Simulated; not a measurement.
# PdCrO2, a composed functional: a self-consistent calculation at fixed positions

Program: an electronic-structure code (development build), plane waves with its own PAW datasets. The cell is a known structure type with other elements put in, at an estimated volume. It was generated, and needn't be a real material.

## Input

Lengths are in Å, energies in eV and positions fractional. Keys for the starting density, mixing and convergence are left out.

```yaml
crystal:
  lattice:
    - [1.43907985, 2.49255707, 0.0]
    - [-1.43907985, 2.49255707, 0.0]
    - [0.0, -1.66170505, 6.02946614]
  atoms:
    - { symbol: Pd, position: [0.0, 0.0, 0.0] }
    - { symbol: Cr, position: [0.5, 0.5, 0.5] }
    - { symbol: O, position: [0.11215, 0.11215, 0.33645] }
    - { symbol: O, position: [0.88785, 0.88785, 0.66355] }
kpoints:
  mp_grid: { grid: [7, 7, 3], shift: [0.0, 0.0, 0.0] }
magnetization:
  spin_polarized: false
scf:
  occupations: { method: methfessel_paxton, width: 0.0508 }
  lower_state_search: "off"
hamiltonian:
  pseudopotentials: { kind: paw }
  xc: { exchange: rpw86, correlation: pbe }
basis:
  ecutwfc: 420
```

## Result

- Free energy: -11564.6177 eV per cell, -2891.1544 eV per atom (its zero depends on the PAW datasets)
- Energy extrapolated to zero smearing: -11564.6180 eV per cell
- Valence electrons: 44
- k-points at the start of the run: 44
- Spin: not polarised

Electrons near each atom are the smooth valence density's integral over a sphere (radii in Å: Pd 1.40, Cr 1.40, O 0.95). The spheres may overlap, only waves up to 11 Å⁻¹ are summed, and the values aren't ionic charges.

| Atom | Electrons |
|---|---|
| Pd 1 | 17.37 |
| Cr 2 | 14.67 |
| O 3 | 5.80 |
| O 4 | 5.80 |

Long-wave Fourier components of the smooth valence density, as its integral over the cell times exp(-iG·r), in electrons:

| h k l | d, Å | Re | Im |
|---|---|---|---|
| 0 0 1 | 6.029 | -2.13 | 0.00 |
| 0 0 2 | 3.015 | 16.9 | 0.00 |
| 0 1 0 | 2.469 | 7.38 | 0.00 |
| 1 1 -1 | 2.469 | 7.38 | 0.00 |
| 1 0 0 | 2.469 | 7.38 | 0.00 |
| 0 1 -1 | 2.403 | 18.5 | 0.00 |
| 1 1 0 | 2.403 | 18.5 | 0.00 |
| 1 0 -1 | 2.403 | 18.5 | 0.00 |
| 0 1 1 | 2.183 | 9.21 | 0.00 |
| 1 1 -2 | 2.183 | 9.21 | 0.00 |
| 1 0 1 | 2.183 | 9.21 | 0.00 |
| 1 1 1 | 2.053 | -4.89 | 0.00 |
| 0 1 -2 | 2.053 | -4.89 | 0.00 |
| 1 0 -2 | 2.053 | -4.89 | 0.00 |

This state isn't known to be the ground state.
